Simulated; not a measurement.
# Sr2La2Ti2O8, r2SCAN: a self-consistent calculation at fixed positions

Program: an electronic-structure code (development build), plane waves with its own PAW datasets. The cell is a known structure type with other elements put in, at an estimated volume. It was generated, and needn't be a real material.

## Input

Lengths are in Å, energies in eV and positions fractional. Keys for the starting density, mixing and convergence are left out.

```yaml
crystal:
  lattice:
    - [3.779649, 0.0, 0.0]
    - [0.0, 3.779649, 0.0]
    - [0.0, 0.0, 13.25246]
  atoms:
    - { symbol: Sr, position: [0.25, 0.25, 0.595] }
    - { symbol: Sr, position: [0.75, 0.75, 0.405] }
    - { symbol: La, position: [0.25, 0.25, 0.89446] }
    - { symbol: La, position: [0.75, 0.75, 0.10554] }
    - { symbol: Ti, position: [0.75, 0.75, 0.74203] }
    - { symbol: Ti, position: [0.25, 0.25, 0.25797] }
    - { symbol: O, position: [0.75, 0.25, 0.7723] }
    - { symbol: O, position: [0.25, 0.75, 0.7723] }
    - { symbol: O, position: [0.25, 0.75, 0.2277] }
    - { symbol: O, position: [0.75, 0.25, 0.2277] }
    - { symbol: O, position: [0.25, 0.25, 0.3897] }
    - { symbol: O, position: [0.75, 0.75, 0.6103] }
    - { symbol: O, position: [0.25, 0.25, 0.0681] }
    - { symbol: O, position: [0.75, 0.75, 0.9319] }
kpoints:
  mp_grid: { grid: [5, 5, 2], shift: [0.0, 0.0, 0.0] }
magnetization:
  spin_polarized: false
scf:
  occupations: { method: fermi_dirac }
  lower_state_search: "off"
hamiltonian:
  pseudopotentials: { kind: paw }
  xc: r2scan
basis:
  ecutwfc: 500
```

## Result

- Free energy: -29221.5676 eV per cell, -2087.2548 eV per atom (its zero depends on the PAW datasets)
- Energy extrapolated to zero smearing: -29221.4730 eV per cell
- Valence electrons: 114
- k-points at the start of the run: 12
- Spin: not polarised

Electrons near each atom are the smooth valence density's integral over a sphere (radii in Å: Sr 1.40, La 1.40, Ti 1.40, O 0.95). The spheres may overlap, only waves up to 11 Å⁻¹ are summed, and the values aren't ionic charges.

| Atom | Electrons |
|---|---|
| Sr 1 | 8.12 |
| Sr 2 | 8.12 |
| La 3 | 8.28 |
| La 4 | 8.28 |
| Ti 5 | 12.50 |
| Ti 6 | 12.50 |
| O 7 | 5.84 |
| O 8 | 5.84 |
| O 9 | 5.84 |
| O 10 | 5.84 |
| O 11 | 5.78 |
| O 12 | 5.78 |
| O 13 | 5.69 |
| O 14 | 5.69 |

Long-wave Fourier components of the smooth valence density, as the integral over the cell of the density times exp(-iG·r), in electrons:

| h k l | d, Å | Re | Im |
|---|---|---|---|
| 0 0 1 | 13.252 | 4.47 | 0.00 |
| 0 0 2 | 6.626 | -23.1 | 0.00 |
| 0 0 3 | 4.418 | -0.23 | 0.00 |
| 0 1 1 | 3.635 | -14.1 | 0.00 |
| 0 1 -1 | 3.635 | 14.1 | 0.00 |
| 1 0 1 | 3.635 | -14.1 | 0.00 |
| 1 0 -1 | 3.635 | 14.1 | 0.00 |
| 0 0 4 | 3.313 | 5.39 | 0.00 |
| 0 1 2 | 3.283 | 3.21 | 0.00 |
| 0 1 -2 | 3.283 | -3.21 | 0.00 |
| 1 0 2 | 3.283 | 3.21 | 0.00 |
| 1 0 -2 | 3.283 | -3.21 | 0.00 |
| 0 1 3 | 2.872 | 13.0 | 0.00 |
| 0 1 -3 | 2.872 | -13.0 | 0.00 |

This state isn't known to be the ground state.
